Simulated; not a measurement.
# TbBRh3, PBE: a self-consistent calculation at fixed positions

Program: an electronic-structure code (development build), plane waves with its own PAW datasets. The cell is a known structure type with other elements put in, then strained and with its atoms displaced. It was generated, and needn't be a real material.

## Input

Lengths are in Å, energies in eV and positions fractional. Keys for the starting density, mixing and convergence are left out.

```yaml
crystal:
  lattice:
    - [4.081618, 0.204593, 0.040817]
    - [0.204593, 4.293343, -0.067026]
    - [0.040817, -0.067026, 4.183747]
  atoms:
    - { symbol: Tb, position: [0.978304, 0.982295, 0.007778] }
    - { symbol: B, position: [0.486444, 0.524306, 0.513471] }
    - { symbol: Rh, position: [0.002052, 0.46925, 0.490979] }
    - { symbol: Rh, position: [0.495652, 0.996589, 0.485759] }
    - { symbol: Rh, position: [0.543178, 0.505328, 0.015778] }
kpoints:
  mp_grid: { grid: [5, 4, 4], shift: [0.0, 0.5, 0.0] }
magnetization:
  spin_polarized: false
scf:
  occupations: { method: fermi_dirac }
  lower_state_search: "off"
hamiltonian:
  pseudopotentials: { kind: paw }
  xc: pbe
basis:
  ecutwfc: 420
```

## Result

- Free energy: -29306.0337 eV per cell, -5861.2067 eV per atom (its zero depends on the PAW datasets)
- Energy extrapolated to zero smearing: -29305.5705 eV per cell
- Valence electrons: 73
- k-points at the start of the run: 40
- Spin: not polarised

Electrons near each atom are the smooth valence density's integral over a sphere (radii in Å: Tb 1.40, B 1.15, Rh 1.40). The spheres may overlap, only waves up to 11 Å⁻¹ are summed, and the values aren't ionic charges.

| Atom | Electrons |
|---|---|
| Tb 1 | 17.04 |
| B 2 | 3.43 |
| Rh 3 | 16.55 |
| Rh 4 | 16.46 |
| Rh 5 | 16.50 |

Long-wave Fourier components of the smooth valence density, as its integral over the cell times exp(-iG·r), in electrons:

| h k l | d, Å | Re | Im |
|---|---|---|---|
| 0 1 0 | 4.276 | -0.74 | 0.09 |
| 0 0 1 | 4.181 | -0.92 | -3.80 |
| 1 0 0 | 4.066 | -0.52 | 4.74 |
| 1 1 0 | 3.103 | 1.64 | -2.99 |
| 0 1 -1 | 3.040 | 2.07 | 3.26 |
| 1 0 1 | 2.948 | 2.83 | 5.61 |
| 0 1 1 | 2.941 | 1.95 | 3.19 |
| 1 0 -1 | 2.884 | 2.10 | 4.16 |
| 1 -1 0 | 2.812 | 1.97 | 0.24 |
| 1 1 -1 | 2.500 | 35.1 | 1.79 |
| 1 1 1 | 2.483 | 34.3 | 1.90 |
| 1 -1 1 | 2.375 | 33.2 | -3.63 |
| 1 -1 -1 | 2.295 | 32.1 | -3.49 |
| 0 2 0 | 2.138 | 30.2 | 4.22 |

This state isn't known to be the ground state.
